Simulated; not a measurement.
# Mo, PBE: a self-consistent calculation at fixed positions

Program: an electronic-structure code (development build), plane waves with its own PAW datasets. The system is an isolated atom, molecule or cluster in a periodic box.

## Input

Lengths are in Å, energies in eV and positions fractional. Keys for the starting density, mixing and convergence are left out.

```yaml
crystal:
  lattice:
    - [7.266016, 0.0, 0.0]
    - [0.0, 7.210524, 0.0]
    - [0.0, 0.0, 7.784498]
  atoms:
    - { symbol: Mo, position: [0.5, 0.5, 0.5], spin: -1.0 }
kpoints:
  mp_grid: { grid: [1, 1, 1], shift: [0.0, 0.0, 0.0] }
magnetization:
  spin_polarized: true
scf:
  occupations: { method: fermi_dirac, width: 0.011 }
  lower_state_search: "off"
hamiltonian:
  pseudopotentials: { kind: paw }
  xc: pbe
basis:
  ecutwfc: 420
```

## Result

- Free energy: -4949.8320 eV per cell, -4949.8320 eV per atom (its zero depends on the PAW datasets)
- Valence electrons: 14
- Spin: collinear
- Total spin moment of the cell: about -6.0 μB

Electrons near each atom are the smooth valence density's integral over a sphere (radii in Å: Mo 1.40). The spheres may overlap, only waves up to 11 Å⁻¹ are summed, and the values aren't ionic charges. The spin moments are the program's own, from other spheres that don't overlap.

| Atom | Electrons | Spin moment, μB |
|---|---|---|
| Mo 1 | 12.22 | -5.92 |

Long-wave Fourier components of the smooth valence density, as its integral over the cell times exp(-iG·r), in electrons:

| h k l | d, Å | Re | Im |
|---|---|---|---|
| 0 0 1 | 7.785 | -12.6 | 0.00 |
| 1 0 0 | 7.266 | -12.4 | 0.00 |
| 0 1 0 | 7.210 | -12.4 | 0.00 |
| 1 0 1 | 5.312 | 11.3 | 0.00 |
| 1 0 -1 | 5.312 | 11.3 | 0.00 |
| 0 1 1 | 5.290 | 11.3 | 0.00 |
| 0 1 -1 | 5.290 | 11.3 | 0.00 |
| 1 1 0 | 5.118 | 11.1 | 0.00 |
| 1 -1 0 | 5.118 | 11.1 | 0.00 |
| 1 1 1 | 4.277 | -10.2 | 0.00 |
| 1 1 -1 | 4.277 | -10.2 | 0.00 |
| 1 -1 1 | 4.277 | -10.2 | 0.00 |
| 1 -1 -1 | 4.277 | -10.2 | 0.00 |
| 0 0 2 | 3.892 | 9.65 | 0.00 |

This state isn't known to be the ground state.
